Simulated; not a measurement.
# Al4P4, PBE: a self-consistent calculation at fixed positions

Program: an electronic-structure code (development build), plane waves with its own PAW datasets. The cell is a slab in vacuum. It was generated, and needn't be a real material.

## Input

Lengths are in Å, energies in eV and positions fractional. Keys for the starting density, mixing and convergence are left out.

```yaml
crystal:
  lattice:
    - [3.843594, 0.0, 0.0]
    - [1.920743, 3.328618, 0.0]
    - [0.0, 0.0, 23.130683]
  atoms:
    - { symbol: Al, position: [0.055791, 0.177991, 0.045306] }
    - { symbol: Al, position: [0.461113, 0.445295, 0.189127] }
    - { symbol: Al, position: [0.776201, 0.788449, 0.326197] }
    - { symbol: Al, position: [0.182885, 0.088996, 0.454317] }
    - { symbol: P, position: [0.487418, 0.415548, 0.084862] }
    - { symbol: P, position: [0.855235, 0.74582, 0.226289] }
    - { symbol: P, position: [0.090629, 0.132141, 0.357087] }
    - { symbol: P, position: [0.335861, 0.53731, 0.496771] }
kpoints:
  mp_grid: { grid: [5, 5, 1], shift: [0.0, 0.0, 0.0] }
magnetization:
  spin_polarized: false
scf:
  occupations: { method: fermi_dirac }
  lower_state_search: "off"
hamiltonian:
  pseudopotentials: { kind: paw }
  xc: pbe
basis:
  ecutwfc: 420
```

## Result

- Free energy: -5173.3016 eV per cell, -646.6627 eV per atom (its zero depends on the PAW datasets)
- Energy extrapolated to zero smearing: -5173.2232 eV per cell
- Valence electrons: 32
- k-points at the start of the run: 13
- Spin: not polarised

Electrons near each atom are the smooth valence density's integral over a sphere (radii in Å: Al 1.40, P 1.39). The spheres may overlap, only waves up to 11 Å⁻¹ are summed, and the values aren't ionic charges.

| Atom | Electrons |
|---|---|
| Al 1 | 2.16 |
| Al 2 | 2.29 |
| Al 3 | 2.43 |
| Al 4 | 2.46 |
| P 5 | 4.72 |
| P 6 | 4.78 |
| P 7 | 4.86 |
| P 8 | 4.50 |

Long-wave Fourier components of the smooth valence density, as its integral over the cell times exp(-iG·r), in electrons:

| h k l | d, Å | Re | Im |
|---|---|---|---|
| 0 0 1 | 23.131 | -3.32 | -18.2 |
| 0 0 2 | 11.565 | 2.43 | -0.44 |
| 0 0 3 | 7.710 | -2.24 | -4.76 |
| 0 0 4 | 5.783 | 2.42 | -2.40 |
| 0 0 5 | 4.626 | -2.85 | -2.44 |
| 0 0 6 | 3.855 | 1.15 | -4.38 |
| 1 0 0 | 3.329 | 0.29 | -1.91 |
| 0 1 0 | 3.329 | -2.25 | -0.52 |
| 1 1 0 | 3.328 | 1.90 | 1.32 |
| 0 0 7 | 3.304 | -8.68 | -0.63 |
| 1 0 1 | 3.295 | -0.89 | 1.39 |
| 1 0 -1 | 3.295 | -2.64 | 4.36 |
| 0 1 1 | 3.295 | -0.58 | -0.65 |
| 0 1 -1 | 3.295 | -1.52 | -0.83 |

This state isn't known to be the ground state.
